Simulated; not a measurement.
# CB2TbOs2, r2SCAN: a self-consistent calculation at fixed positions

Program: an electronic-structure code (development build), plane waves with its own PAW datasets. The cell is a slab in vacuum. It was generated, and needn't be a real material.

## Input

Lengths are in Å, energies in eV and positions fractional. Keys for the starting density, mixing and convergence are left out.

```yaml
crystal:
  lattice:
    - [3.718141, 0.0, 0.0]
    - [0.035131, -3.737746, 0.0]
    - [0.0, 0.0, 21.22327]
  atoms:
    - { symbol: C, position: [0.181986, 0.212329, 0.48029511] }
    - { symbol: B, position: [0.199126, 0.182644, 0.40050379] }
    - { symbol: B, position: [0.183276, 0.177068, 0.5492905] }
    - { symbol: Tb, position: [0.688423, 0.717653, 0.47747871], spin: 6.0 }
    - { symbol: Os, position: [0.701831, 0.196136, 0.59904157], spin: 2.0 }
    - { symbol: Os, position: [0.190395, 0.64755, 0.59949621], spin: 2.0 }
kpoints:
  mp_grid: { grid: [5, 5, 1], shift: [0.0, 0.5, 0.0] }
magnetization:
  spin_polarized: true
scf:
  occupations: { method: gaussian, width: 0.0213 }
hamiltonian:
  pseudopotentials: { kind: paw }
  xc: r2scan
efield:
  axis: 3
  dipole_correction: true
  amplitude: -0.114
basis:
  ecutwfc: 500
```

## Result

- Free energy: -33311.5620 eV per cell, -5551.9270 eV per atom (its zero depends on the PAW datasets)
- Energy extrapolated to zero smearing: -33311.5620 eV per cell
- Valence electrons: 61
- k-points at the start of the run: 13
- Spin: collinear
- Total spin moment of the cell: about 6.7 μB

Electrons near each atom are the smooth valence density's integral over a sphere (radii in Å: C 1.06, B 1.15, Tb 1.40, Os 1.40). The spheres may overlap, only waves up to 11 Å⁻¹ are summed, and the values aren't ionic charges. The spin moments are the program's own, from other spheres that don't overlap.

| Atom | Electrons | Spin moment, μB |
|---|---|---|
| C 1 | 4.07 | 0.00 |
| B 2 | 2.37 | 0.05 |
| B 3 | 3.85 | 0.00 |
| Tb 4 | 16.66 | 5.94 |
| Os 5 | 15.09 | 0.16 |
| Os 6 | 15.08 | 0.16 |

Long-wave Fourier components of the smooth valence density, as its integral over the cell times exp(-iG·r), in electrons:

| h k l | d, Å | Re | Im |
|---|---|---|---|
| 0 0 1 | 21.223 | -53.3 | 14.5 |
| 0 0 2 | 10.612 | 33.7 | -21.9 |
| 0 0 3 | 7.074 | -11.1 | 18.7 |
| 0 0 4 | 5.306 | -5.72 | -6.91 |
| 0 0 5 | 4.245 | 12.0 | -8.24 |
| 0 1 0 | 3.738 | -3.40 | 5.33 |
| 1 0 0 | 3.718 | -1.75 | 6.55 |
| 0 1 1 | 3.681 | 4.87 | -7.51 |
| 0 1 -1 | 3.681 | 1.09 | -4.23 |
| 1 0 1 | 3.662 | 2.74 | -5.90 |
| 1 0 -1 | 3.662 | 1.25 | -7.68 |
| 0 0 6 | 3.537 | -8.46 | 20.7 |
| 0 1 2 | 3.525 | -5.59 | 9.57 |
| 0 1 -2 | 3.525 | 1.79 | 4.79 |

This state isn't known to be the ground state. An open f shell has many self-consistent states, and a run often ends in a higher one.
